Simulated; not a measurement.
# KO, r2SCAN: a self-consistent calculation at fixed positions

Program: an electronic-structure code (development build), plane waves with its own PAW datasets. The system is an isolated atom, molecule or cluster in a periodic box.

## Input

Lengths are in Å, energies in eV and positions fractional. Keys for the starting density, mixing and convergence are left out.

```yaml
crystal:
  lattice:
    - [10.713222, 0.0, 0.0]
    - [0.0, 14.862946, 0.0]
    - [0.0, 0.0, 10.717282]
  atoms:
    - { symbol: K, position: [0.733975, 0.726531, 0.243926] }
    - { symbol: O, position: [0.629188, 0.924792, 0.127114] }
kpoints:
  mp_grid: { grid: [1, 1, 1], shift: [0.0, 0.0, 0.0] }
magnetization:
  spin_polarized: false
scf:
  occupations: { method: fermi_dirac, width: 0.1342 }
  lower_state_search: "off"
hamiltonian:
  pseudopotentials: { kind: paw }
  xc: r2scan
basis:
  ecutwfc: 500
```

## Result

- Free energy: -2105.8601 eV per cell, -1052.9300 eV per atom (its zero depends on the PAW datasets)
- Energy extrapolated to zero smearing: -2105.6839 eV per cell
- Valence electrons: 15
- k-points at the start of the run: 1
- Spin: not polarised

Electrons near each atom are the smooth valence density's integral over a sphere (radii in Å: K 1.40, O 0.95). The spheres may overlap, only waves up to 11 Å⁻¹ are summed, and the values aren't ionic charges.

| Atom | Electrons |
|---|---|
| K 1 | 7.76 |
| O 2 | 5.27 |

Long-wave Fourier components of the smooth valence density, as its integral over the cell times exp(-iG·r), in electrons:

| h k l | d, Å | Re | Im |
|---|---|---|---|
| 0 1 0 | 14.863 | 4.80 | 11.0 |
| 0 0 1 | 10.717 | 4.88 | -12.5 |
| 1 0 0 | 10.713 | -5.31 | 12.6 |
| 0 1 1 | 8.693 | 13.6 | -0.63 |
| 0 1 -1 | 8.693 | -5.77 | 5.35 |
| 1 1 0 | 8.691 | -13.5 | 0.24 |
| 1 -1 0 | 8.691 | 5.89 | 5.85 |
| 1 0 1 | 7.577 | 7.74 | 7.37 |
| 1 0 -1 | 7.577 | -13.8 | -0.39 |
| 0 2 0 | 7.431 | -3.55 | 2.98 |
| 1 1 1 | 6.750 | -4.69 | 12.7 |
| 1 1 -1 | 6.750 | -4.00 | -10.0 |
| 1 -1 1 | 6.750 | 3.05 | -2.00 |
| 1 -1 -1 | 6.750 | -4.84 | 10.3 |

This state isn't known to be the ground state.
